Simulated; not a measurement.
# NaBeH3, B3LYP5: a self-consistent calculation at fixed positions

Program: an electronic-structure code (development build), plane waves with its own PAW datasets. The cell is strained, with displaced atoms. It was generated, and needn't be a real material.

## Input

Lengths are in Å, energies in eV and positions fractional. Keys for the starting density, mixing and convergence are left out.

```yaml
crystal:
  lattice:
    - [3.27755, 0.003303, -0.002063]
    - [0.003303, 3.280318, 0.000802]
    - [-0.002063, 0.000802, 3.281584]
  atoms:
    - { symbol: Na, position: [0.503201, 0.489539, 0.503715] }
    - { symbol: Be, position: [0.974447, 0.000914, 0.008738] }
    - { symbol: H, position: [0.032908, 0.996571, 0.484918] }
    - { symbol: H, position: [0.50566, 0.999983, 0.99578] }
    - { symbol: H, position: [0.994412, 0.520365, 0.000242] }
kpoints:
  mp_grid: { grid: [4, 4, 4], shift: [0, 0, 0] }
magnetization:
  spin_polarized: false
scf:
  occupations: { method: fermi_dirac, width: 0.0265 }
hamiltonian:
  pseudopotentials: { kind: paw }
  xc: b3lyp5
basis:
  ecutwfc: 420
```

## Result

The hybrid ran on the mesh above. Its free energy and density were then corrected to a 6×6×6 mesh, by adding the change that a BLYP run showed between the two meshes.

- Free energy: -1629.8947 eV per cell, -325.9789 eV per atom (its zero depends on the PAW datasets)
- Valence electrons: 14
- k-points at the start of the run: 36
- Spin: not polarised

Electrons near each atom are the smooth valence density's integral over a sphere (radii in Å: Na 1.40, Be 1.31, H 0.66). The spheres may overlap, only waves up to 11 Å⁻¹ are summed, and the values aren't ionic charges.

| Atom | Electrons |
|---|---|
| Na 1 | 8.46 |
| Be 2 | 2.21 |
| H 3 | 0.74 |
| H 4 | 0.74 |
| H 5 | 0.74 |

Long-wave Fourier components of the smooth valence density, as its integral over the cell times exp(-iG·r), in electrons:

| h k l | d, Å | Re | Im |
|---|---|---|---|
| 0 0 1 | 3.282 | -5.42 | 0.05 |
| 0 1 0 | 3.280 | -5.41 | -0.33 |
| 1 0 0 | 3.277 | -5.45 | 0.17 |
| 1 1 0 | 2.321 | 5.40 | 0.32 |
| 0 1 1 | 2.321 | 5.42 | 0.26 |
| 1 0 -1 | 2.321 | 5.44 | 0.37 |
| 0 1 -1 | 2.319 | 5.41 | 0.68 |
| 1 0 1 | 2.317 | 5.41 | -0.13 |
| 1 -1 0 | 2.316 | 5.38 | -0.67 |
| 1 1 -1 | 1.895 | -6.51 | -0.08 |
| 1 1 1 | 1.894 | -6.53 | 0.00 |
| 1 -1 -1 | 1.893 | -6.49 | 0.45 |
| 1 -1 1 | 1.891 | -6.49 | 0.53 |
| 0 0 2 | 1.641 | 5.50 | -0.11 |

This state isn't known to be the ground state.
